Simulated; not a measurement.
# Ba2Gd2Cu2Se6, r2SCAN: a self-consistent calculation at fixed positions

Program: an electronic-structure code (development build), plane waves with its own PAW datasets. The cell is strained, with displaced atoms. It was generated, and needn't be a real material.

## Input

Lengths are in Å, energies in eV and positions fractional. Keys for the starting density, mixing and convergence are left out.

```yaml
crystal:
  lattice:
    - [4.193373, 0.054254, 0.004632]
    - [2.006606, -6.963079, 0.015095]
    - [-0.011813, 0.019626, -10.883733]
  atoms:
    - { symbol: Ba, position: [0.751423, 0.523223, 0.733588] }
    - { symbol: Ba, position: [0.247414, 0.515158, 0.261] }
    - { symbol: Gd, position: [0.979467, 0.9808, 0.996863] }
    - { symbol: Gd, position: [0.995677, 0.035237, 0.481987] }
    - { symbol: Cu, position: [0.480293, 0.049811, 0.758535] }
    - { symbol: Cu, position: [0.568936, 0.923667, 0.245654] }
    - { symbol: Se, position: [0.379546, 0.273193, 0.944066] }
    - { symbol: Se, position: [0.704575, 0.709394, 0.441311] }
    - { symbol: Se, position: [0.620336, 0.731117, 0.039574] }
    - { symbol: Se, position: [0.363167, 0.26387, 0.570018] }
    - { symbol: Se, position: [0.033694, 0.879504, 0.751135] }
    - { symbol: Se, position: [0.95338, 0.135833, 0.241167] }
kpoints:
  mp_grid: { grid: [5, 3, 2], shift: [0.5, 0.0, 0.0] }
magnetization:
  spin_polarized: false
scf:
  occupations: { method: fermi_dirac, width: 0.119 }
  lower_state_search: standard
hamiltonian:
  pseudopotentials: { kind: paw }
  xc: r2scan
basis:
  ecutwfc: 500
```

## Result

- Free energy: -76756.8347 eV per cell, -6396.4029 eV per atom (its zero depends on the PAW datasets)
- Energy extrapolated to zero smearing: -76756.5810 eV per cell
- Valence electrons: 190
- k-points at the start of the run: 16
- Spin: not polarised

Electrons near each atom are the smooth valence density's integral over a sphere (radii in Å: Ba 1.40, Gd 1.40, Cu 1.40, Se 1.40). The spheres may overlap, only waves up to 11 Å⁻¹ are summed, and the values aren't ionic charges.

| Atom | Electrons |
|---|---|
| Ba 1 | 7.33 |
| Ba 2 | 7.33 |
| Gd 3 | 15.83 |
| Gd 4 | 15.80 |
| Cu 5 | 18.57 |
| Cu 6 | 18.40 |
| Se 7 | 15.04 |
| Se 8 | 15.11 |
| Se 9 | 15.14 |
| Se 10 | 15.21 |
| Se 11 | 15.24 |
| Se 12 | 15.21 |

Long-wave Fourier components of the smooth valence density, as its integral over the cell times exp(-iG·r), in electrons:

| h k l | d, Å | Re | Im |
|---|---|---|---|
| 0 0 1 | 10.884 | 2.16 | 0.94 |
| 0 1 0 | 6.988 | 60.2 | 1.70 |
| 0 1 -1 | 5.890 | -7.21 | 3.50 |
| 0 1 1 | 5.871 | 16.0 | 6.06 |
| 0 0 2 | 5.442 | -4.13 | 4.04 |
| 0 1 -2 | 4.301 | -14.0 | -3.74 |
| 0 1 2 | 4.286 | -21.3 | 0.33 |
| 1 0 0 | 4.044 | -10.9 | 10.5 |
| 1 1 0 | 3.987 | -20.6 | 5.68 |
| 1 0 -1 | 3.792 | -25.9 | 4.35 |
| 1 0 1 | 3.790 | 11.5 | -6.32 |
| 1 1 -1 | 3.748 | 23.0 | 5.48 |
| 1 1 1 | 3.740 | -16.4 | 0.87 |
| 0 0 3 | 3.628 | 3.48 | 0.04 |

This state isn't known to be the ground state.
